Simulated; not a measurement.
# S4GeHgCu2, PBE: a self-consistent calculation at fixed positions

Program: an electronic-structure code (development build), plane waves with its own PAW datasets. The cell is strained, with displaced atoms. It was generated, and needn't be a real material.

## Input

Lengths are in Å, energies in eV and positions fractional. Keys for the starting density, mixing and convergence are left out.

```yaml
crystal:
  lattice:
    - [-0.135646, 5.496502, 0.004611]
    - [5.627364, -0.135646, 0.025805]
    - [2.72107, 2.675999, -5.20234]
  atoms:
    - { symbol: S, position: [0.41482, 0.387723, 0.763682] }
    - { symbol: S, position: [0.609848, 0.151445, 0.243813] }
    - { symbol: S, position: [0.848666, 0.879916, 0.73757] }
    - { symbol: S, position: [0.143952, 0.599641, 0.292738] }
    - { symbol: Ge, position: [0.499399, 0.449832, 0.041418] }
    - { symbol: Hg, position: [0.015078, 0.97992, 0.024402] }
    - { symbol: Cu, position: [0.761832, 0.277443, 0.490879] }
    - { symbol: Cu, position: [0.263751, 0.789081, 0.46722] }
kpoints:
  mp_grid: { grid: [4, 4, 4], shift: [0.0, 0.0, 0.5] }
magnetization:
  spin_polarized: false
scf:
  occupations: { method: fermi_dirac }
  lower_state_search: "off"
hamiltonian:
  pseudopotentials: { kind: paw }
  xc: pbe
basis:
  ecutwfc: 420
```

## Result

- Free energy: -34967.9293 eV per cell, -4370.9912 eV per atom (its zero depends on the PAW datasets)
- Energy extrapolated to zero smearing: -34967.9255 eV per cell
- Valence electrons: 96
- k-points at the start of the run: 32
- Spin: not polarised

Electrons near each atom are the smooth valence density's integral over a sphere (radii in Å: S 1.32, Ge 1.40, Hg 1.40, Cu 1.40). The spheres may overlap, only waves up to 11 Å⁻¹ are summed, and the values aren't ionic charges.

| Atom | Electrons |
|---|---|
| S 1 | 5.45 |
| S 2 | 5.77 |
| S 3 | 5.31 |
| S 4 | 5.58 |
| Ge 5 | 13.49 |
| Hg 6 | 18.61 |
| Cu 7 | 18.71 |
| Cu 8 | 18.78 |

Long-wave Fourier components of the smooth valence density, as its integral over the cell times exp(-iG·r), in electrons:

| h k l | d, Å | Re | Im |
|---|---|---|---|
| 0 0 1 | 5.217 | -6.79 | -9.92 |
| 0 1 0 | 4.969 | 5.22 | -2.67 |
| 0 1 1 | 4.930 | 5.26 | -1.73 |
| 1 0 0 | 4.864 | 2.51 | -0.89 |
| 1 0 1 | 4.856 | -1.06 | -1.07 |
| 1 -1 0 | 4.028 | -6.82 | -10.7 |
| 1 1 1 | 3.836 | -5.93 | 3.64 |
| 1 -1 1 | 3.196 | 49.8 | 8.38 |
| 1 -1 -1 | 3.180 | 53.5 | -12.9 |
| 1 1 0 | 3.102 | 51.0 | 5.89 |
| 1 1 2 | 3.079 | 49.2 | -16.3 |
| 0 1 -1 | 2.970 | 1.99 | -1.89 |
| 0 1 2 | 2.946 | -0.37 | -1.55 |
| 1 0 -1 | 2.941 | 5.65 | -1.69 |

This state isn't known to be the ground state.
